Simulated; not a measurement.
# Pt3Sc, a composed functional: a self-consistent calculation at fixed positions

Program: an electronic-structure code (development build), plane waves with its own PAW datasets. The cell is a known structure type with other elements put in, then strained and with its atoms displaced. It was generated, and needn't be a real material.

## Input

Lengths are in Å, energies in eV and positions fractional. Keys for the starting density, mixing and convergence are left out.

```yaml
crystal:
  lattice:
    - [4.059207, 0.024434, -0.015109]
    - [0.024434, 4.080355, 0.001681]
    - [-0.015109, 0.001681, 4.091722]
  atoms:
    - { symbol: Pt, position: [0.006727, 0.485262, 0.627088] }
    - { symbol: Pt, position: [0.47215, 0.007447, 0.548177] }
    - { symbol: Pt, position: [0.488644, 0.454107, 0.96475] }
    - { symbol: Sc, position: [0.989801, 0.013899, 0.015594] }
kpoints:
  mp_grid: { grid: [5, 5, 5], shift: [0.0, 0.0, 0.0] }
magnetization:
  spin_polarized: false
scf:
  occupations: { method: fermi_dirac }
  lower_state_search: "off"
hamiltonian:
  pseudopotentials: { kind: paw }
  xc: { exchange: r2scan, correlation: pbesol }
basis:
  ecutwfc: 500
```

## Result

- Free energy: -39797.4922 eV per cell, -9949.3730 eV per atom (its zero depends on the PAW datasets)
- Energy extrapolated to zero smearing: -39797.4550 eV per cell
- Valence electrons: 65
- k-points at the start of the run: 63
- Spin: not polarised

Electrons near each atom are the smooth valence density's integral over a sphere (radii in Å: Pt 1.40, Sc 1.40). The spheres may overlap, only waves up to 11 Å⁻¹ are summed, and the values aren't ionic charges.

| Atom | Electrons |
|---|---|
| Pt 1 | 17.31 |
| Pt 2 | 17.12 |
| Pt 3 | 17.33 |
| Sc 4 | 9.78 |

Long-wave Fourier components of the smooth valence density, as its integral over the cell times exp(-iG·r), in electrons:

| h k l | d, Å | Re | Im |
|---|---|---|---|
| 0 0 1 | 4.092 | -1.37 | 16.1 |
| 0 1 0 | 4.080 | -5.16 | -6.47 |
| 1 0 0 | 4.059 | -5.54 | -3.40 |
| 1 1 0 | 2.895 | -5.04 | 1.66 |
| 1 0 -1 | 2.892 | -2.66 | 0.08 |
| 0 1 1 | 2.890 | -5.09 | -9.46 |
| 0 1 -1 | 2.888 | -7.97 | 4.78 |
| 1 0 1 | 2.871 | -0.54 | 3.32 |
| 1 -1 0 | 2.860 | -4.38 | -2.23 |
| 1 1 -1 | 2.369 | 26.2 | 11.2 |
| 1 1 1 | 2.358 | 26.0 | -3.12 |
| 1 -1 -1 | 2.351 | 25.8 | 6.93 |
| 1 -1 1 | 2.338 | 26.0 | -6.95 |
| 0 0 2 | 2.046 | 15.3 | -8.32 |

This state isn't known to be the ground state.
